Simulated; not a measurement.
# TeCa3, a composed functional: a self-consistent calculation at fixed positions

Program: an electronic-structure code (development build), plane waves with its own PAW datasets. The system is an isolated atom, molecule or cluster in a periodic box.

## Input

Lengths are in Å, energies in eV and positions fractional. Keys for the starting density, mixing and convergence are left out.

```yaml
crystal:
  lattice:
    - [15.826221, 0.0, 0.0]
    - [0.0, 15.267013, 0.0]
    - [0.0, 0.0, 15.498549]
  atoms:
    - { symbol: Te, position: [0.499707442, 0.431149312, 0.500475067] }
    - { symbol: Ca, position: [0.634279029, 0.379116807, 0.626546909] }
    - { symbol: Ca, position: [0.365720971, 0.486241842, 0.373453091] }
    - { symbol: Ca, position: [0.556994062, 0.620883193, 0.514246536] }
kpoints:
  mp_grid: { grid: [1, 1, 1], shift: [0.0, 0.0, 0.0] }
magnetization:
  spin_polarized: false
scf:
  occupations: { method: fermi_dirac, width: 0.0163 }
  lower_state_search: "off"
hamiltonian:
  pseudopotentials: { kind: paw }
  xc: { exchange: r2scan, correlation: pbesol }
basis:
  ecutwfc: 500
```

## Result

- Free energy: -12476.6183 eV per cell, -3119.1546 eV per atom (its zero depends on the PAW datasets)
- Energy extrapolated to zero smearing: -12476.6182 eV per cell
- Valence electrons: 46
- k-points at the start of the run: 1
- Spin: not polarised

Electrons near each atom are the smooth valence density's integral over a sphere (radii in Å: Te 1.40, Ca 1.40). The spheres may overlap, only waves up to 11 Å⁻¹ are summed, and the values aren't ionic charges.

| Atom | Electrons |
|---|---|
| Te 1 | 14.21 |
| Ca 2 | 8.25 |
| Ca 3 | 8.25 |
| Ca 4 | 8.23 |

Long-wave Fourier components of the smooth valence density, as its integral over the cell times exp(-iG·r), in electrons:

| h k l | d, Å | Re | Im |
|---|---|---|---|
| 1 0 0 | 15.826 | -37.5 | 3.30 |
| 0 0 1 | 15.498 | -38.7 | 0.90 |
| 0 1 0 | 15.267 | -37.9 | -7.42 |
| 1 0 1 | 11.073 | 22.5 | -3.86 |
| 1 0 -1 | 11.073 | 42.9 | -2.40 |
| 1 1 0 | 10.988 | 33.0 | 4.76 |
| 1 -1 0 | 10.988 | 28.9 | -5.86 |
| 0 1 1 | 10.876 | 35.4 | 6.27 |
| 0 1 -1 | 10.876 | 28.4 | 4.15 |
| 1 1 1 | 8.964 | -21.4 | -0.09 |
| 1 1 -1 | 8.964 | -34.1 | -5.68 |
| 1 -1 1 | 8.964 | -15.7 | 1.00 |
| 1 -1 -1 | 8.964 | -36.9 | 8.85 |
| 2 0 0 | 7.913 | 19.4 | -5.49 |

This state isn't known to be the ground state.
